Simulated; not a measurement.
# Tl2Bi2Cl2O4, r2SCAN: a self-consistent calculation at fixed positions

Program: an electronic-structure code (development build), plane waves with its own PAW datasets. The cell is a known structure type with other elements put in, at an estimated volume. It was generated, and needn't be a real material.

## Input

Lengths are in Å, energies in eV and positions fractional. Keys for the starting density, mixing and convergence are left out.

```yaml
crystal:
  lattice:
    - [-5.601416, 0.0, 0.0]
    - [0.0, -5.549653, 0.0]
    - [2.800708, 0.0, 6.184254]
  atoms:
    - { symbol: Tl, position: [0.385, 0.75, 0.77] }
    - { symbol: Tl, position: [0.615, 0.25, 0.23] }
    - { symbol: Bi, position: [0.09, 0.75, 0.18] }
    - { symbol: Bi, position: [0.91, 0.25, 0.82] }
    - { symbol: Cl, position: [0.75, 0.75, 0.5] }
    - { symbol: Cl, position: [0.25, 0.25, 0.5] }
    - { symbol: O, position: [0.75, 0.0, 0.0] }
    - { symbol: O, position: [0.25, 0.5, 0.0] }
    - { symbol: O, position: [0.25, 0.0, 0.0] }
    - { symbol: O, position: [0.75, 0.5, 0.0] }
kpoints:
  mp_grid: { grid: [4, 3, 3], shift: [0.0, 0.5, 0.0] }
magnetization:
  spin_polarized: false
scf:
  occupations: { method: fermi_dirac }
  lower_state_search: "off"
hamiltonian:
  pseudopotentials: { kind: paw }
  xc: r2scan
basis:
  ecutwfc: 500
```

## Result

- Free energy: -52180.7567 eV per cell, -5218.0757 eV per atom (its zero depends on the PAW datasets)
- Energy extrapolated to zero smearing: -52180.7018 eV per cell
- Valence electrons: 94
- k-points at the start of the run: 14
- Spin: not polarised

Electrons near each atom are the smooth valence density's integral over a sphere (radii in Å: Tl 1.40, Bi 1.40, Cl 1.28, O 0.95). The spheres may overlap, only waves up to 11 Å⁻¹ are summed, and the values aren't ionic charges.

| Atom | Electrons |
|---|---|
| Tl 1 | 11.10 |
| Tl 2 | 11.10 |
| Bi 3 | 12.67 |
| Bi 4 | 12.67 |
| Cl 5 | 6.17 |
| Cl 6 | 6.17 |
| O 7 | 5.62 |
| O 8 | 5.62 |
| O 9 | 5.62 |
| O 10 | 5.62 |

Long-wave Fourier components of the smooth valence density, as its integral over the cell times exp(-iG·r), in electrons:

| h k l | d, Å | Re | Im |
|---|---|---|---|
| 0 0 1 | 6.184 | 23.9 | 0.00 |
| 1 0 0 | 5.103 | 4.17 | 0.00 |
| 1 0 -1 | 5.103 | 4.17 | 0.00 |
| 0 1 1 | 4.130 | 0.59 | 0.00 |
| 0 1 -1 | 4.130 | -0.59 | 0.00 |
| 1 1 0 | 3.756 | 12.3 | 0.00 |
| 1 1 -1 | 3.756 | -12.3 | 0.00 |
| 1 -1 0 | 3.756 | -12.3 | 0.00 |
| 1 -1 -1 | 3.756 | 12.3 | 0.00 |
| 1 0 1 | 3.320 | 6.35 | 0.00 |
| 1 0 -2 | 3.320 | 6.35 | 0.00 |
| 0 0 2 | 3.092 | 1.52 | 0.00 |
| 1 1 1 | 2.849 | 32.0 | 0.00 |
| 1 1 -2 | 2.849 | -32.0 | 0.00 |

This state isn't known to be the ground state.
